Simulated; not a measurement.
# LaRu2Si2, r2SCAN: a self-consistent calculation at fixed positions

Program: an electronic-structure code (development build), plane waves with its own PAW datasets. The cell is disordered. It was generated, and needn't be a real material.

## Input

Lengths are in Å, energies in eV and positions fractional. Keys for the starting density, mixing and convergence are left out.

```yaml
crystal:
  lattice:
    - [5.022519, 0.221959, -0.125274]
    - [-0.000831, 4.742128, -0.19033]
    - [-0.158971, -0.490694, 4.119153]
  atoms:
    - { symbol: La, position: [0.384503, 0.912695, 0.138008] }
    - { symbol: Ru, position: [0.723764, 0.19846, 0.711326] }
    - { symbol: Ru, position: [0.913301, 0.469385, 0.272395] }
    - { symbol: Si, position: [0.349025, 0.506117, 0.564382] }
    - { symbol: Si, position: [0.893183, 0.735688, 0.819797] }
kpoints:
  mp_grid: { grid: [4, 4, 5], shift: [0.5, 0.0, 0.5] }
magnetization:
  spin_polarized: false
scf:
  occupations: { method: fermi_dirac }
  lower_state_search: "off"
hamiltonian:
  pseudopotentials: { kind: paw }
  xc: r2scan
basis:
  ecutwfc: 500
```

## Result

- Free energy: -19324.1899 eV per cell, -3864.8380 eV per atom (its zero depends on the PAW datasets)
- Energy extrapolated to zero smearing: -19324.1253 eV per cell
- Valence electrons: 51
- k-points at the start of the run: 40
- Spin: not polarised

Electrons near each atom are the smooth valence density's integral over a sphere (radii in Å: La 1.40, Ru 1.40, Si 1.40). The spheres may overlap, only waves up to 11 Å⁻¹ are summed, and the values aren't ionic charges.

| Atom | Electrons |
|---|---|
| La 1 | 8.36 |
| Ru 2 | 15.24 |
| Ru 3 | 15.27 |
| Si 4 | 3.49 |
| Si 5 | 3.69 |

Long-wave Fourier components of the smooth valence density, as its integral over the cell times exp(-iG·r), in electrons:

| h k l | d, Å | Re | Im |
|---|---|---|---|
| 1 0 0 | 5.014 | 4.15 | 14.5 |
| 0 1 0 | 4.684 | -5.20 | -8.52 |
| 0 0 1 | 4.091 | -1.62 | -2.27 |
| 1 1 0 | 3.483 | -0.10 | -4.55 |
| 1 -1 0 | 3.365 | -23.7 | -2.83 |
| 0 1 -1 | 3.350 | -3.87 | -5.02 |
| 1 0 -1 | 3.271 | 5.41 | 3.51 |
| 1 0 1 | 3.078 | -8.60 | -10.8 |
| 1 1 -1 | 2.888 | 11.5 | -18.1 |
| 0 1 1 | 2.868 | 10.8 | 13.0 |
| 1 -1 1 | 2.693 | -3.45 | 1.60 |
| 1 -1 -1 | 2.514 | 5.16 | -2.98 |
| 2 0 0 | 2.507 | -3.48 | 8.24 |
| 1 1 1 | 2.466 | -12.8 | 11.0 |

This state isn't known to be the ground state.
